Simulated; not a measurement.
# YPt2Si2, PBE: a self-consistent calculation at fixed positions

Program: an electronic-structure code (development build), plane waves with its own PAW datasets. The cell is a crystal's, with a point defect. It was generated, and needn't be a real material.

## Input

Lengths are in Å, energies in eV and positions fractional. Keys for the starting density, mixing and convergence are left out.

```yaml
crystal:
  lattice:
    - [0.093448, 4.36831, 0.004401]
    - [4.275836, 0.093448, -0.071766]
    - [2.269278, 2.225689, -5.000439]
  atoms:
    - { symbol: "Y", position: [0.978361, 0.02489, 0.023164] }
    - { symbol: Pt, position: [0.360212, 0.36693, 0.247771] }
    - { symbol: Si, position: [0.655985, 0.635029, 0.760274] }
    - { symbol: Pt, position: [0.746311, 0.240073, 0.493456] }
    - { symbol: Si, position: [0.217136, 0.719047, 0.52886] }
kpoints:
  mp_grid: { grid: [5, 5, 4], shift: [0.0, 0.0, 0.5] }
magnetization:
  spin_polarized: false
scf:
  occupations: { method: fermi_dirac }
  lower_state_search: "off"
hamiltonian:
  pseudopotentials: { kind: paw }
  xc: pbe
basis:
  ecutwfc: 420
```

## Result

- Free energy: -30169.5629 eV per cell, -6033.9126 eV per atom (its zero depends on the PAW datasets)
- Energy extrapolated to zero smearing: -30169.5102 eV per cell
- Valence electrons: 55
- k-points at the start of the run: 50
- Spin: not polarised

Electrons near each atom are the smooth valence density's integral over a sphere (radii in Å: Y 1.40, Pt 1.40, Si 1.40). The spheres may overlap, only waves up to 11 Å⁻¹ are summed, and the values aren't ionic charges.

| Atom | Electrons |
|---|---|
| Y 1 | 8.77 |
| Pt 2 | 17.27 |
| Si 3 | 3.69 |
| Pt 4 | 17.22 |
| Si 5 | 3.46 |

Long-wave Fourier components of the smooth valence density, as its integral over the cell times exp(-iG·r), in electrons:

| h k l | d, Å | Re | Im |
|---|---|---|---|
| 0 0 1 | 4.965 | -8.98 | -13.6 |
| 1 0 0 | 4.001 | -2.74 | 3.78 |
| 1 0 1 | 3.991 | -4.46 | -4.08 |
| 0 1 1 | 3.973 | -6.45 | 16.9 |
| 0 1 0 | 3.876 | -3.01 | -20.8 |
| 1 1 1 | 3.121 | 5.22 | -1.28 |
| 1 -1 0 | 2.989 | 4.82 | 2.23 |
| 1 1 2 | 2.670 | 16.4 | -8.56 |
| 0 1 2 | 2.660 | 12.1 | -4.01 |
| 1 0 -1 | 2.641 | 11.6 | -13.5 |
| 1 0 2 | 2.633 | 9.36 | 14.9 |
| 1 1 0 | 2.616 | 12.8 | 9.70 |
| 1 -1 -1 | 2.590 | 13.4 | 9.89 |
| 0 1 -1 | 2.574 | 11.4 | 2.77 |

This state isn't known to be the ground state.
